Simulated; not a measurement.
# Ga2H2Sr, PBE: a self-consistent calculation at fixed positions

Program: an electronic-structure code (development build), plane waves with its own PAW datasets. The cell matches entry 4123997 of the Crystallography Open Database, at 0.982 times its volume per atom.

## Input

Lengths are in Å, energies in eV and positions fractional. Keys for the starting density, mixing and convergence are left out.

```yaml
crystal:
  lattice:
    - [2.183587, 3.78208, 0.0]
    - [-2.183587, 3.78208, 0.0]
    - [0.0, 0.0, 4.671162]
  atoms:
    - { symbol: Ga, position: [0.3333, 0.3334, 0.4656] }
    - { symbol: Ga, position: [0.6667, 0.6666, 0.5344] }
    - { symbol: H, position: [0.3333, 0.3334, 0.1067] }
    - { symbol: H, position: [0.6667, 0.6666, 0.8933] }
    - { symbol: Sr, position: [0.0, 0.0, 0.0] }
kpoints:
  mp_grid: { grid: [5, 5, 4], shift: [0.0, 0.0, 0.5] }
magnetization:
  spin_polarized: false
scf:
  occupations: { method: fermi_dirac }
  lower_state_search: "off"
hamiltonian:
  pseudopotentials: { kind: paw }
  xc: pbe
basis:
  ecutwfc: 420
```

## Result

- Free energy: -11144.0218 eV per cell, -2228.8044 eV per atom (its zero depends on the PAW datasets)
- Energy extrapolated to zero smearing: -11144.0146 eV per cell
- Valence electrons: 38
- k-points at the start of the run: 30
- Spin: not polarised

Electrons near each atom are the smooth valence density's integral over a sphere (radii in Å: Ga 1.40, H 0.66, Sr 1.40). The spheres may overlap, only waves up to 11 Å⁻¹ are summed, and the values aren't ionic charges.

| Atom | Electrons |
|---|---|
| Ga 1 | 12.28 |
| Ga 2 | 12.28 |
| H 3 | 0.67 |
| H 4 | 0.67 |
| Sr 5 | 8.05 |

Long-wave Fourier components of the smooth valence density, as its integral over the cell times exp(-iG·r), in electrons:

| h k l | d, Å | Re | Im |
|---|---|---|---|
| 0 0 1 | 4.671 | -13.3 | 0.00 |
| 0 1 0 | 3.782 | -5.17 | 0.00 |
| 1 0 0 | 3.782 | -5.16 | 0.00 |
| 1 1 0 | 3.782 | -5.16 | 0.00 |
| 0 1 1 | 2.939 | 8.63 | 0.00 |
| 0 1 -1 | 2.939 | 16.8 | 0.00 |
| 1 0 1 | 2.939 | 8.62 | 0.00 |
| 1 0 -1 | 2.939 | 16.8 | 0.00 |
| 1 1 1 | 2.939 | 16.8 | 0.00 |
| 1 1 -1 | 2.939 | 8.62 | 0.00 |
| 0 0 2 | 2.336 | 17.7 | 0.00 |
| 1 2 0 | 2.184 | 18.6 | 0.00 |
| 1 -1 0 | 2.184 | 18.6 | 0.00 |
| 2 1 0 | 2.184 | 18.6 | 0.00 |

This state isn't known to be the ground state.
